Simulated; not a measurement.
# SbNi2Li3O6, PBE: a self-consistent calculation at fixed positions

Program: an electronic-structure code (development build), plane waves with its own PAW datasets. The cell is a slab in vacuum. It was generated, and needn't be a real material.

## Input

Lengths are in Å, energies in eV and positions fractional. Keys for the starting density, mixing and convergence are left out.

```yaml
crystal:
  lattice:
    - [5.034242, 0.0, 0.0]
    - [0.869089, 5.106961, 0.0]
    - [0.0, 0.0, 14.896405]
  atoms:
    - { symbol: Sb, position: [0.286826, 0.189289, 0.205386] }
    - { symbol: Ni, position: [0.354748, 0.018074, 0.013478] }
    - { symbol: Ni, position: [0.832147, 0.076053, 0.112887] }
    - { symbol: Li, position: [0.054063, 0.710351, 0.248099] }
    - { symbol: Li, position: [0.574137, 0.62963, 0.164383] }
    - { symbol: Li, position: [0.116398, 0.57106, 0.065277] }
    - { symbol: O, position: [0.21145, 0.910552, 0.140847] }
    - { symbol: O, position: [0.442726, 0.468129, 0.279901] }
    - { symbol: O, position: [0.734427, 0.789779, 0.041233] }
    - { symbol: O, position: [0.974296, 0.383908, 0.177364] }
    - { symbol: O, position: [0.425093, 0.289871, 0.089716] }
    - { symbol: O, position: [0.682753, 0.947465, 0.224738] }
kpoints:
  mp_grid: { grid: [4, 4, 1], shift: [0.0, 0.5, 0.0] }
magnetization:
  spin_polarized: false
scf:
  occupations: { method: fermi_dirac }
  lower_state_search: "off"
hamiltonian:
  pseudopotentials: { kind: paw }
  xc: pbe
basis:
  ecutwfc: 420
```

## Result

- Free energy: -22177.0540 eV per cell, -1848.0878 eV per atom (its zero depends on the PAW datasets)
- Energy extrapolated to zero smearing: -22176.8824 eV per cell
- Valence electrons: 96
- k-points at the start of the run: 8
- Spin: not polarised

Electrons near each atom are the smooth valence density's integral over a sphere (radii in Å: Sb 1.40, Ni 1.38, Li 1.40, O 0.95). The spheres may overlap, only waves up to 11 Å⁻¹ are summed, and the values aren't ionic charges.

| Atom | Electrons |
|---|---|
| Sb 1 | 14.31 |
| Ni 2 | 17.44 |
| Ni 3 | 17.80 |
| Li 4 | 2.99 |
| Li 5 | 3.23 |
| Li 6 | 3.09 |
| O 7 | 5.81 |
| O 8 | 5.50 |
| O 9 | 5.50 |
| O 10 | 5.83 |
| O 11 | 5.73 |
| O 12 | 5.56 |

Long-wave Fourier components of the smooth valence density, as the integral over the cell of the density times exp(-iG·r), in electrons:

| h k l | d, Å | Re | Im |
|---|---|---|---|
| 0 0 1 | 14.896 | 56.2 | -60.0 |
| 0 0 2 | 7.448 | -2.13 | -49.1 |
| 0 1 0 | 5.107 | 30.4 | -15.2 |
| 0 0 3 | 4.965 | -9.88 | -11.0 |
| 1 0 0 | 4.963 | -9.06 | -9.52 |
| 0 1 1 | 4.831 | 15.0 | -18.1 |
| 0 1 -1 | 4.831 | 40.9 | 4.04 |
| 1 0 1 | 4.708 | -8.12 | -3.01 |
| 1 0 -1 | 4.708 | -1.15 | -6.04 |
| 0 1 2 | 4.212 | 4.29 | -12.8 |
| 0 1 -2 | 4.212 | 27.3 | 26.3 |
| 1 0 2 | 4.130 | -1.72 | -6.68 |
| 1 0 -2 | 4.130 | -8.53 | 5.59 |
| 1 1 0 | 3.901 | -13.1 | 2.67 |

This state isn't known to be the ground state. Spin polarisation was switched off, and a magnetic state may lie much lower.
